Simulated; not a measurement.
# Ce2IrCd3N, PBE: a self-consistent calculation at fixed positions

Program: an electronic-structure code (development build), plane waves with its own PAW datasets. The cell is a stack of two films. It was generated, and needn't be a real material.

## Input

Lengths are in Å, energies in eV and positions fractional. Keys for the starting density, mixing and convergence are left out.

```yaml
crystal:
  lattice:
    - [5.348032, -0.049366, 0.048887]
    - [0.038478, -4.089435, 0.025691]
    - [0.071972, -0.048524, 8.074664]
  atoms:
    - { symbol: Ce, position: [0.314335, 0.582658, 0.130966] }
    - { symbol: Ce, position: [0.8116, 0.022655, 0.262656] }
    - { symbol: Ir, position: [0.355767, 0.363981, 0.568603] }
    - { symbol: Cd, position: [0.860453, 0.835768, 0.580677] }
    - { symbol: Cd, position: [0.839119, 0.403614, 0.834133] }
    - { symbol: Cd, position: [0.316975, 0.906174, 0.840365] }
    - { symbol: "N", position: [0.83208, 0.892262, 0.857484] }
kpoints:
  mp_grid: { grid: [4, 5, 3], shift: [0.5, 0.5, 0.0] }
magnetization:
  spin_polarized: false
scf:
  occupations: { method: fermi_dirac }
  lower_state_search: "off"
hamiltonian:
  pseudopotentials: { kind: paw }
  xc: pbe
basis:
  ecutwfc: 420
```

## Result

- Free energy: -50226.8589 eV per cell, -7175.2656 eV per atom (its zero depends on the PAW datasets)
- Energy extrapolated to zero smearing: -50226.5253 eV per cell
- Valence electrons: 106
- k-points at the start of the run: 30
- Spin: not polarised

Electrons near each atom are the smooth valence density's integral over a sphere (radii in Å: Ce 1.40, Ir 1.40, Cd 1.40, N 1.02). The spheres may overlap, only waves up to 11 Å⁻¹ are summed, and the values aren't ionic charges.

| Atom | Electrons |
|---|---|
| Ce 1 | 9.39 |
| Ce 2 | 9.36 |
| Ir 3 | 15.48 |
| Cd 4 | 18.83 |
| Cd 5 | 19.00 |
| Cd 6 | 18.79 |
| N 7 | 4.71 |

Long-wave Fourier components of the smooth valence density, as its integral over the cell times exp(-iG·r), in electrons:

| h k l | d, Å | Re | Im |
|---|---|---|---|
| 0 0 1 | 8.073 | -2.07 | 33.6 |
| 1 0 0 | 5.347 | 6.44 | 4.83 |
| 1 0 1 | 4.495 | -4.01 | -1.03 |
| 1 0 -1 | 4.421 | 0.29 | -9.95 |
| 0 1 0 | 4.089 | 4.10 | 8.92 |
| 0 0 2 | 4.037 | -5.83 | 3.46 |
| 0 1 1 | 3.665 | -4.11 | 1.27 |
| 0 1 -1 | 3.630 | 1.49 | -0.14 |
| 1 1 0 | 3.277 | 2.41 | 6.99 |
| 1 0 2 | 3.250 | -7.33 | -2.53 |
| 1 -1 0 | 3.219 | 3.65 | -3.44 |
| 1 0 -2 | 3.194 | 1.46 | -7.69 |
| 1 1 1 | 3.059 | 25.3 | -36.6 |
| 1 1 -1 | 3.015 | -6.77 | -24.4 |

This state isn't known to be the ground state.
